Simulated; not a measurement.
# K2Zn2Bi2, PBEsol with spin-orbit coupling: a self-consistent calculation at fixed positions

Program: an electronic-structure code (development build), plane waves with its own PAW datasets. The cell is a known structure type with other elements put in, then strained and with its atoms displaced. It was generated, and needn't be a real material.

## Input

Lengths are in Å, energies in eV and positions fractional. Keys for the starting density, mixing and convergence are left out.

```yaml
crystal:
  lattice:
    - [4.557819, 0.005472, -0.04675]
    - [-2.27417, 4.045209, 0.026451]
    - [-0.108122, 0.008214, 10.746262]
  atoms:
    - { symbol: K, position: [0.031725, 0.002485, 0.022242] }
    - { symbol: K, position: [0.962862, 0.930154, 0.501322] }
    - { symbol: Zn, position: [0.258438, 0.627954, 0.751644] }
    - { symbol: Zn, position: [0.562354, 0.266572, 0.239477] }
    - { symbol: Bi, position: [0.321795, 0.720104, 0.235808] }
    - { symbol: Bi, position: [0.661195, 0.308924, 0.750516] }
kpoints:
  mp_grid: { grid: [5, 5, 2], shift: [0.5, 0.0, 0.0] }
magnetization:
  noncollinear: true
  spin_orbit: true
scf:
  occupations: { method: fermi_dirac }
hamiltonian:
  pseudopotentials: { kind: paw_fr }
  xc: pbesol
basis:
  ecutwfc: 420
```

## Result

- Free energy: -34159.7495 eV per cell, -5693.2916 eV per atom (its zero depends on the PAW datasets)
- Energy extrapolated to zero smearing: -34159.7430 eV per cell
- Valence electrons: 72
- k-points at the start of the run: 26
- Spin: spinor wavefunctions, with every site's spin moment under 0.01 μB

Electrons near each atom are the smooth valence density's integral over a sphere (radii in Å: K 1.40, Zn 1.40, Bi 1.40). The spheres may overlap, only waves up to 11 Å⁻¹ are summed, and the values aren't ionic charges.

| Atom | Electrons |
|---|---|
| K 1 | 7.85 |
| K 2 | 7.81 |
| Zn 3 | 11.28 |
| Zn 4 | 11.45 |
| Bi 5 | 13.16 |
| Bi 6 | 13.05 |

Long-wave Fourier components of the smooth valence density, as the integral over the cell of the density times exp(-iG·r), in electrons:

| h k l | d, Å | Re | Im |
|---|---|---|---|
| 0 0 1 | 10.745 | 2.13 | -1.01 |
| 0 0 2 | 5.372 | -31.0 | -5.35 |
| 0 1 0 | 4.048 | -1.47 | 0.46 |
| 1 0 0 | 3.975 | -7.17 | -6.21 |
| 1 -1 0 | 3.967 | -11.5 | -6.66 |
| 0 1 1 | 3.790 | 2.99 | -10.5 |
| 0 1 -1 | 3.786 | -2.57 | 5.73 |
| 1 0 -1 | 3.749 | 3.39 | -9.60 |
| 1 -1 -1 | 3.744 | 1.29 | 2.63 |
| 1 0 1 | 3.708 | -5.26 | 3.26 |
| 1 -1 1 | 3.700 | -3.32 | -2.40 |
| 0 0 3 | 3.582 | -5.14 | -2.70 |
| 0 1 2 | 3.235 | 21.9 | 2.91 |
| 0 1 -2 | 3.231 | 21.4 | 5.49 |

This state isn't known to be the ground state.
